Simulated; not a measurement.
# F6Mg2Au2, r2SCAN: a self-consistent calculation at fixed positions

Program: an electronic-structure code (development build), plane waves with its own PAW datasets. The cell is a known structure type with other elements put in, then strained and with its atoms displaced. It was generated, and needn't be a real material.

## Input

Lengths are in Å, energies in eV and positions fractional. Keys for the starting density, mixing and convergence are left out.

```yaml
crystal:
  lattice:
    - [2.459778, 4.266275, 0.024206]
    - [-2.501063, 4.290111, 0.065589]
    - [-0.025364, -2.803114, 4.63244]
  atoms:
    - { symbol: F, position: [0.576125, 0.96388, 0.736594] }
    - { symbol: F, position: [0.173662, 0.551464, 0.722967] }
    - { symbol: F, position: [0.998664, 0.209597, 0.751924] }
    - { symbol: F, position: [0.455151, 0.016915, 0.257227] }
    - { symbol: F, position: [0.823842, 0.41481, 0.286663] }
    - { symbol: F, position: [0.998711, 0.812067, 0.227262] }
    - { symbol: Mg, position: [0.36589, 0.365592, 0.079642] }
    - { symbol: Mg, position: [0.626878, 0.639927, 0.915797] }
    - { symbol: Au, position: [0.146221, 0.18122, 0.469393] }
    - { symbol: Au, position: [0.827982, 0.882822, 0.534722] }
kpoints:
  mp_grid: { grid: [5, 4, 4], shift: [0.5, 0.0, 0.5] }
magnetization:
  spin_polarized: false
scf:
  occupations: { method: cold, width: 0.0297 }
  lower_state_search: "off"
hamiltonian:
  pseudopotentials: { kind: paw }
  xc: r2scan
basis:
  ecutwfc: 500
```

## Result

- Free energy: -35016.4408 eV per cell, -3501.6441 eV per atom (its zero depends on the PAW datasets)
- Energy extrapolated to zero smearing: -35016.4413 eV per cell
- Valence electrons: 100
- k-points at the start of the run: 40
- Spin: not polarised

Electrons near each atom are the smooth valence density's integral over a sphere (radii in Å: F 0.96, Mg 1.40, Au 1.40). The spheres may overlap, only waves up to 11 Å⁻¹ are summed, and the values aren't ionic charges.

| Atom | Electrons |
|---|---|
| F 1 | 7.01 |
| F 2 | 7.06 |
| F 3 | 7.03 |
| F 4 | 7.05 |
| F 5 | 7.24 |
| F 6 | 6.91 |
| Mg 7 | 9.32 |
| Mg 8 | 9.26 |
| Au 9 | 20.40 |
| Au 10 | 19.69 |

Long-wave Fourier components of the smooth valence density, as its integral over the cell times exp(-iG·r), in electrons:

| h k l | d, Å | Re | Im |
|---|---|---|---|
| 0 0 1 | 4.661 | -17.9 | 0.71 |
| 0 1 0 | 4.147 | 11.5 | -3.87 |
| 1 0 0 | 4.083 | 11.3 | 2.26 |
| 1 1 -1 | 4.067 | 10.3 | 1.21 |
| 1 1 0 | 3.683 | -19.7 | 1.38 |
| 1 0 -1 | 3.653 | -18.6 | -2.13 |
| 0 1 -1 | 3.628 | -16.8 | 4.60 |
| 0 1 1 | 2.748 | -23.2 | 3.06 |
| 1 0 1 | 2.701 | -22.2 | -1.39 |
| 1 1 -2 | 2.679 | -25.6 | 1.37 |
| 1 2 -1 | 2.482 | 18.4 | -7.03 |
| 1 -1 0 | 2.480 | 19.1 | 8.19 |
| 2 1 -1 | 2.462 | 20.4 | 2.05 |
| 1 1 1 | 2.364 | 6.49 | -0.97 |

This state isn't known to be the ground state.
